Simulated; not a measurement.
# Yb4Ag4, revPBE +U: a self-consistent calculation at fixed positions

Program: an electronic-structure code (development build), plane waves with its own PAW datasets. The cell is a known structure type with other elements put in, at an estimated volume. It was generated, and needn't be a real material.

## Input

Lengths are in Å, energies in eV and positions fractional. Keys for the starting density, mixing and convergence are left out.

```yaml
crystal:
  lattice:
    - [7.44882834, 0.0, 0.0]
    - [0.0, 4.41535598, 0.0]
    - [0.0, 0.0, 5.80002111]
  atoms:
    - { symbol: Yb, position: [0.179, 0.25, 0.135] }
    - { symbol: Yb, position: [0.321, 0.75, 0.635] }
    - { symbol: Yb, position: [0.679, 0.25, 0.365] }
    - { symbol: Yb, position: [0.821, 0.75, 0.865] }
    - { symbol: Ag, position: [0.056, 0.25, 0.62] }
    - { symbol: Ag, position: [0.444, 0.75, 0.12] }
    - { symbol: Ag, position: [0.556, 0.25, 0.88] }
    - { symbol: Ag, position: [0.944, 0.75, 0.38] }
kpoints:
  mp_grid: { grid: [3, 4, 3], shift: [0.5, 0.5, 0.0] }
magnetization:
  spin_polarized: false
scf:
  occupations: { method: cold, width: 0.1004 }
hamiltonian:
  pseudopotentials: { kind: paw }
  xc: revpbe
  hubbard:
    projectors: all-electron-ortho-atomic
    sites: [{ species: Yb, l: f, u_eff: 6.79 }]
basis:
  ecutwfc: 420
```

## Result

- Free energy: -85600.0757 eV per cell, -10700.0095 eV per atom (its zero depends on the PAW datasets)
- Energy extrapolated to zero smearing: -85600.0759 eV per cell
- Valence electrons: 172
- k-points at the start of the run: 8
- Spin: not polarised

Electrons near each atom are the smooth valence density's integral over a sphere (radii in Å: Yb 1.40, Ag 1.40). The spheres may overlap, only waves up to 11 Å⁻¹ are summed, and the values aren't ionic charges.

| Atom | Electrons |
|---|---|
| Yb 1 | 22.15 |
| Yb 2 | 22.15 |
| Yb 3 | 22.15 |
| Yb 4 | 22.15 |
| Ag 5 | 18.22 |
| Ag 6 | 18.22 |
| Ag 7 | 18.22 |
| Ag 8 | 18.22 |

Eigenvalues of the Hubbard occupation matrices (for one spin):

- Yb 1 4f: 1.00 1.00 1.00 1.00 1.00 1.00 1.00
- Yb 2 4f: 1.00 1.00 1.00 1.00 1.00 1.00 1.00
- Yb 3 4f: 1.00 1.00 1.00 1.00 1.00 1.00 1.00
- Yb 4 4f: 1.00 1.00 1.00 1.00 1.00 1.00 1.00

Long-wave Fourier components of the smooth valence density, as its integral over the cell times exp(-iG·r), in electrons:

| h k l | d, Å | Re | Im |
|---|---|---|---|
| 1 0 1 | 4.576 | -20.4 | 0.00 |
| 1 0 -1 | 4.576 | -20.4 | 0.00 |
| 2 0 0 | 3.724 | -2.35 | 0.00 |
| 0 1 1 | 3.513 | -15.5 | 0.00 |
| 0 1 -1 | 3.513 | 15.5 | 0.00 |
| 1 1 1 | 3.178 | -27.5 | 0.00 |
| 1 1 -1 | 3.178 | -27.5 | 0.00 |
| 1 -1 1 | 3.178 | 27.5 | 0.00 |
| 1 -1 -1 | 3.178 | 27.5 | 0.00 |
| 2 0 1 | 3.134 | -16.5 | 0.00 |
| 2 0 -1 | 3.134 | 16.5 | 0.00 |
| 0 0 2 | 2.900 | -5.20 | 0.00 |
| 2 1 0 | 2.847 | -81.3 | 0.00 |
| 2 -1 0 | 2.847 | 81.3 | 0.00 |

This state isn't known to be the ground state.
